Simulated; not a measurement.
# CsAs4O6Br, PBE: a self-consistent calculation at fixed positions

Program: an electronic-structure code (development build), plane waves with its own PAW datasets. The cell is a known structure type with other elements put in, then strained and with its atoms displaced. It was generated, and needn't be a real material.

## Input

Lengths are in Å, energies in eV and positions fractional. Keys for the starting density, mixing and convergence are left out.

```yaml
crystal:
  lattice:
    - [5.346168, -0.001387, -0.044637]
    - [-2.674286, 4.660204, 0.001822]
    - [-0.076037, -0.040315, 9.223773]
  atoms:
    - { symbol: Cs, position: [0.980691, 0.003459, 0.503313] }
    - { symbol: As, position: [0.314671, 0.655571, 0.195364] }
    - { symbol: As, position: [0.639014, 0.335664, 0.201103] }
    - { symbol: As, position: [0.316628, 0.665262, 0.792875] }
    - { symbol: As, position: [0.687463, 0.331491, 0.791362] }
    - { symbol: O, position: [0.497988, 0.009499, 0.310812] }
    - { symbol: O, position: [0.493587, 0.493021, 0.32994] }
    - { symbol: O, position: [0.005753, 0.456678, 0.316362] }
    - { symbol: O, position: [0.95783, 0.467429, 0.685762] }
    - { symbol: O, position: [0.471282, 0.454848, 0.67669] }
    - { symbol: O, position: [0.509756, 0.99824, 0.687902] }
    - { symbol: Br, position: [0.015458, 0.012117, 0.007657] }
kpoints:
  mp_grid: { grid: [4, 4, 2], shift: [0.5, 0.0, 0.0] }
magnetization:
  spin_polarized: false
scf:
  occupations: { method: fermi_dirac, width: 0.0526 }
  lower_state_search: "off"
hamiltonian:
  pseudopotentials: { kind: paw }
  xc: pbe
basis:
  ecutwfc: 420
```

## Result

- Free energy: -31282.0763 eV per cell, -2606.8397 eV per atom (its zero depends on the PAW datasets)
- Energy extrapolated to zero smearing: -31282.0763 eV per cell
- Valence electrons: 112
- k-points at the start of the run: 16
- Spin: not polarised

Electrons near each atom are the smooth valence density's integral over a sphere (radii in Å: Cs 1.40, As 1.40, O 0.95, Br 1.40). The spheres may overlap, only waves up to 11 Å⁻¹ are summed, and the values aren't ionic charges.

| Atom | Electrons |
|---|---|
| Cs 1 | 6.73 |
| As 2 | 14.32 |
| As 3 | 14.53 |
| As 4 | 14.33 |
| As 5 | 15.56 |
| O 6 | 5.66 |
| O 7 | 5.63 |
| O 8 | 5.63 |
| O 9 | 5.90 |
| O 10 | 5.61 |
| O 11 | 5.74 |
| Br 12 | 6.02 |

Long-wave Fourier components of the smooth valence density, as its integral over the cell times exp(-iG·r), in electrons:

| h k l | d, Å | Re | Im |
|---|---|---|---|
| 0 0 1 | 9.223 | 0.45 | 0.43 |
| 0 1 0 | 4.659 | -25.0 | -5.59 |
| 1 -1 0 | 4.638 | -25.1 | 0.43 |
| 1 0 0 | 4.636 | -22.7 | -1.19 |
| 0 0 2 | 4.611 | -50.5 | -2.76 |
| 0 1 -1 | 4.173 | -3.02 | 1.37 |
| 1 0 -1 | 4.173 | 0.71 | -4.32 |
| 1 -1 -1 | 4.160 | -4.32 | 3.13 |
| 0 1 1 | 4.144 | -2.64 | 2.28 |
| 1 -1 1 | 4.127 | -4.35 | -5.05 |
| 1 0 1 | 4.111 | -5.00 | 0.29 |
| 1 0 -2 | 3.300 | 29.0 | -1.34 |
| 0 1 -2 | 3.292 | 29.5 | 2.52 |
| 1 -1 -2 | 3.287 | 33.7 | 1.99 |

This state isn't known to be the ground state.
